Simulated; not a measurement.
# Lu2Cl6, a composed functional: a self-consistent calculation at fixed positions

Program: an electronic-structure code (development build), plane waves with its own PAW datasets. The cell is a known structure type with other elements put in, then strained and with its atoms displaced. It was generated, and needn't be a real material.

## Input

Lengths are in Å, energies in eV and positions fractional. Keys for the starting density, mixing and convergence are left out.

```yaml
crystal:
  lattice:
    - [7.600728, 0.006543, 0.150969]
    - [-3.794698, 6.615156, -0.044691]
    - [0.086695, 0.020419, 4.291592]
  atoms:
    - { symbol: Lu, position: [0.336339, 0.696667, 0.243191] }
    - { symbol: Lu, position: [0.66188, 0.309201, 0.730336] }
    - { symbol: Cl, position: [0.369011, 0.335411, 0.286564] }
    - { symbol: Cl, position: [0.059006, 0.380313, 0.733606] }
    - { symbol: Cl, position: [0.704144, 0.067881, 0.251545] }
    - { symbol: Cl, position: [0.59197, 0.710271, 0.74676] }
    - { symbol: Cl, position: [0.926715, 0.617498, 0.18556] }
    - { symbol: Cl, position: [0.267905, 0.915206, 0.766656] }
kpoints:
  mp_grid: { grid: [3, 3, 4], shift: [0.5, 0.5, 0.5] }
magnetization:
  spin_polarized: false
scf:
  occupations: { method: gaussian, width: 0.0403 }
  lower_state_search: "off"
hamiltonian:
  pseudopotentials: { kind: paw }
  xc: { exchange: { slater: 0.19, rpw86: 0.81 }, correlation: lyp }
basis:
  ecutwfc: 420
```

## Result

- Free energy: -35948.9739 eV per cell, -4493.6217 eV per atom (its zero depends on the PAW datasets)
- Energy extrapolated to zero smearing: -35948.9739 eV per cell
- Valence electrons: 92
- k-points at the start of the run: 18
- Spin: not polarised

Electrons near each atom are the smooth valence density's integral over a sphere (radii in Å: Lu 1.40, Cl 1.28). The spheres may overlap, only waves up to 11 Å⁻¹ are summed, and the values aren't ionic charges.

| Atom | Electrons |
|---|---|
| Lu 1 | 22.54 |
| Lu 2 | 22.46 |
| Cl 3 | 6.16 |
| Cl 4 | 6.19 |
| Cl 5 | 6.18 |
| Cl 6 | 6.19 |
| Cl 7 | 6.18 |
| Cl 8 | 6.18 |

Long-wave Fourier components of the smooth valence density, as the integral over the cell of the density times exp(-iG·r), in electrons:

| h k l | d, Å | Re | Im |
|---|---|---|---|
| 0 1 0 | 6.618 | -18.3 | 1.50 |
| 1 0 0 | 6.592 | -23.7 | -1.03 |
| 1 -1 0 | 6.584 | -29.7 | 1.80 |
| 0 0 1 | 4.289 | -0.93 | 0.34 |
| 1 1 0 | 3.818 | 28.5 | -0.62 |
| 1 -2 0 | 3.813 | 25.7 | 1.90 |
| 2 -1 0 | 3.798 | 23.9 | -3.03 |
| 1 0 1 | 3.662 | -22.8 | -1.16 |
| 1 -1 1 | 3.644 | 23.5 | -0.18 |
| 0 1 1 | 3.615 | 29.2 | 5.51 |
| 0 1 -1 | 3.584 | -28.1 | 5.28 |
| 1 -1 -1 | 3.545 | -25.0 | 0.58 |
| 1 0 -1 | 3.532 | 27.8 | -1.88 |
| 0 2 0 | 3.309 | -27.4 | 3.08 |

This state isn't known to be the ground state.
